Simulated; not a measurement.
# SH2, a composed functional: a self-consistent calculation at fixed positions

Program: an electronic-structure code (development build), plane waves with its own PAW datasets. The system is an isolated atom, molecule or cluster in a periodic box.

## Input

Lengths are in Å, energies in eV and positions fractional. Keys for the starting density, mixing and convergence are left out.

```yaml
crystal:
  lattice:
    - [10.33392, 0.0, 0.0]
    - [0.0, 10.027694, 0.0]
    - [0.0, 0.0, 9.066748]
  atoms:
    - { symbol: S, position: [0.447003583, 0.438920644, 0.502170805] }
    - { symbol: H, position: [0.574287243, 0.438713215, 0.514789448] }
    - { symbol: H, position: [0.425712757, 0.561286785, 0.485210552] }
kpoints:
  mp_grid: { grid: [1, 1, 1], shift: [0, 0, 0] }
magnetization:
  spin_polarized: false
scf:
  occupations: { method: fermi_dirac, width: 0.0771 }
hamiltonian:
  pseudopotentials: { kind: paw }
  xc:
    exchange: pbe
    correlation: pbe
    exx: { coeff: 0.229, omega: 0.282 }
basis:
  ecutwfc: 420
```

## Result

- Free energy: -934.4733 eV per cell, -311.4911 eV per atom (its zero depends on the PAW datasets)
- Valence electrons: 8
- k-points at the start of the run: 1
- Spin: not polarised

Electrons near each atom are the smooth valence density's integral over a sphere (radii in Å: S 1.32, H 0.66). The spheres may overlap, only waves up to 11 Å⁻¹ are summed, and the values aren't ionic charges.

| Atom | Electrons |
|---|---|
| S 1 | 5.75 |
| H 2 | 0.78 |
| H 3 | 0.85 |

Long-wave Fourier components of the smooth valence density, as its integral over the cell times exp(-iG·r), in electrons:

| h k l | d, Å | Re | Im |
|---|---|---|---|
| 1 0 0 | 10.334 | -7.02 | -1.90 |
| 0 1 0 | 10.028 | -6.94 | -2.17 |
| 0 0 1 | 9.067 | -7.26 | 0.08 |
| 1 1 0 | 7.197 | 5.68 | 3.53 |
| 1 -1 0 | 7.197 | 6.53 | -0.28 |
| 1 0 1 | 6.815 | 6.36 | 1.65 |
| 1 0 -1 | 6.815 | 6.41 | 1.77 |
| 0 1 1 | 6.725 | 6.37 | 1.87 |
| 0 1 -1 | 6.725 | 6.25 | 2.02 |
| 1 1 1 | 5.637 | -5.22 | -3.12 |
| 1 1 -1 | 5.637 | -5.16 | -3.22 |
| 1 -1 1 | 5.637 | -5.85 | 0.32 |
| 1 -1 -1 | 5.637 | -5.99 | 0.18 |
| 2 0 0 | 5.167 | 4.66 | 2.91 |

This state isn't known to be the ground state.
